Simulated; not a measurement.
# LuAl8Ni4, revPBE: a self-consistent calculation at fixed positions

Program: an electronic-structure code (development build), plane waves with its own PAW datasets. The cell is a known structure type with other elements put in, then strained and with its atoms displaced. It was generated, and needn't be a real material.

## Input

Lengths are in Å, energies in eV and positions fractional. Keys for the starting density, mixing and convergence are left out.

```yaml
crystal:
  lattice:
    - [0.023138, -0.035765, 4.984013]
    - [4.511003, -4.412816, 2.542954]
    - [4.248067, 4.173018, -2.502928]
  atoms:
    - { symbol: Lu, position: [0.033762, 0.990253, 0.023843] }
    - { symbol: Al, position: [0.483108, 0.781354, 0.769424] }
    - { symbol: Al, position: [0.28318, 0.209866, 0.787116] }
    - { symbol: Al, position: [0.509166, 0.211257, 0.225373] }
    - { symbol: Al, position: [0.711491, 0.777587, 0.203898] }
    - { symbol: Al, position: [0.043163, 0.336971, 0.348942] }
    - { symbol: Al, position: [0.327959, 0.650393, 0.327026] }
    - { symbol: Al, position: [0.990524, 0.665197, 0.638034] }
    - { symbol: Al, position: [0.66193, 0.344154, 0.659991] }
    - { symbol: Ni, position: [0.513034, 0.010396, 0.503218] }
    - { symbol: Ni, position: [0.488714, 0.493189, 0.006802] }
    - { symbol: Ni, position: [0.991908, 0.005141, 0.523228] }
    - { symbol: Ni, position: [0.998015, 0.495529, 0.987046] }
kpoints:
  mp_grid: { grid: [4, 3, 3], shift: [0.0, 0.0, 0.0] }
magnetization:
  spin_polarized: false
scf:
  occupations: { method: tetrahedron }
  lower_state_search: "off"
hamiltonian:
  pseudopotentials: { kind: paw }
  xc: revpbe
basis:
  ecutwfc: 420
```

## Result

- Free energy: -42437.6903 eV per cell, -3264.4377 eV per atom (its zero depends on the PAW datasets)
- Valence electrons: 121
- k-points at the start of the run: 19
- Spin: not polarised

Electrons near each atom are the smooth valence density's integral over a sphere (radii in Å: Lu 1.40, Al 1.40, Ni 1.38). The spheres may overlap, only waves up to 11 Å⁻¹ are summed, and the values aren't ionic charges.

| Atom | Electrons |
|---|---|
| Lu 1 | 22.97 |
| Al 2 | 2.46 |
| Al 3 | 2.47 |
| Al 4 | 2.55 |
| Al 5 | 2.43 |
| Al 6 | 2.30 |
| Al 7 | 2.31 |
| Al 8 | 2.30 |
| Al 9 | 2.31 |
| Ni 10 | 18.00 |
| Ni 11 | 17.92 |
| Ni 12 | 18.00 |
| Ni 13 | 17.96 |

Long-wave Fourier components of the smooth valence density, as its integral over the cell times exp(-iG·r), in electrons:

| h k l | d, Å | Re | Im |
|---|---|---|---|
| 0 1 0 | 6.287 | 19.7 | -1.42 |
| 0 0 1 | 5.949 | 19.3 | -0.08 |
| 0 1 1 | 4.374 | -39.9 | 0.82 |
| 1 1 0 | 4.346 | 18.0 | 0.81 |
| 1 1 -1 | 4.331 | 17.9 | -2.07 |
| 1 0 -1 | 4.314 | 18.7 | -7.97 |
| 1 0 0 | 4.278 | 17.9 | -3.57 |
| 0 1 -1 | 4.270 | -40.4 | 2.59 |
| 0 2 0 | 3.144 | 69.8 | 1.26 |
| 1 2 0 | 3.134 | 17.7 | 0.02 |
| 1 2 -1 | 3.108 | 17.4 | -6.22 |
| 1 -1 -1 | 3.090 | 17.3 | -2.82 |
| 1 -1 0 | 3.058 | 16.4 | -2.75 |
| 1 1 1 | 3.028 | 16.6 | -6.34 |

This state isn't known to be the ground state.
